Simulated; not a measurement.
# Au, PBE: a self-consistent calculation at fixed positions

Program: an electronic-structure code (development build), plane waves with its own PAW datasets. The system is an isolated atom, molecule or cluster in a periodic box.

## Input

Lengths are in Å, energies in eV and positions fractional. Keys for the starting density, mixing and convergence are left out.

```yaml
crystal:
  lattice:
    - [6.517301, 0.0, 0.0]
    - [0.0, 6.83043, 0.0]
    - [0.0, 0.0, 9.724065]
  atoms:
    - { symbol: Au, position: [0.372337, 0.571569, 0.819043] }
kpoints:
  mp_grid: { grid: [1, 1, 1], shift: [0.0, 0.0, 0.0] }
magnetization:
  spin_polarized: false
scf:
  occupations: { method: fermi_dirac }
  lower_state_search: "off"
hamiltonian:
  pseudopotentials: { kind: paw }
  xc: pbe
basis:
  ecutwfc: 420
```

## Result

- Free energy: -13146.3079 eV per cell, -13146.3079 eV per atom (its zero depends on the PAW datasets)
- Energy extrapolated to zero smearing: -13146.2385 eV per cell
- Valence electrons: 19
- k-points at the start of the run: 1
- Spin: not polarised

Electrons near each atom are the smooth valence density's integral over a sphere (radii in Å: Au 1.40). The spheres may overlap, only waves up to 11 Å⁻¹ are summed, and the values aren't ionic charges.

| Atom | Electrons |
|---|---|
| Au 1 | 17.54 |

Long-wave Fourier components of the smooth valence density, as its integral over the cell times exp(-iG·r), in electrons:

| h k l | d, Å | Re | Im |
|---|---|---|---|
| 0 0 1 | 9.724 | 7.59 | 16.4 |
| 0 1 0 | 6.830 | -15.4 | 7.45 |
| 1 0 0 | 6.517 | -11.8 | -12.2 |
| 0 1 1 | 5.589 | -12.6 | -10.4 |
| 0 1 -1 | 5.589 | 0.26 | 16.3 |
| 1 0 1 | 5.414 | 5.83 | -15.1 |
| 1 0 -1 | 5.414 | -15.3 | 5.32 |
| 0 0 2 | 4.862 | -10.1 | 11.9 |
| 1 1 0 | 4.715 | 14.5 | 5.32 |
| 1 -1 0 | 4.715 | 4.84 | 14.6 |
| 1 1 1 | 4.243 | 1.20 | 14.7 |
| 1 1 -1 | 4.243 | 10.4 | -10.4 |
| 1 -1 1 | 4.243 | -10.8 | 10.1 |
| 1 -1 -1 | 4.243 | 14.6 | 1.69 |

This state isn't known to be the ground state.
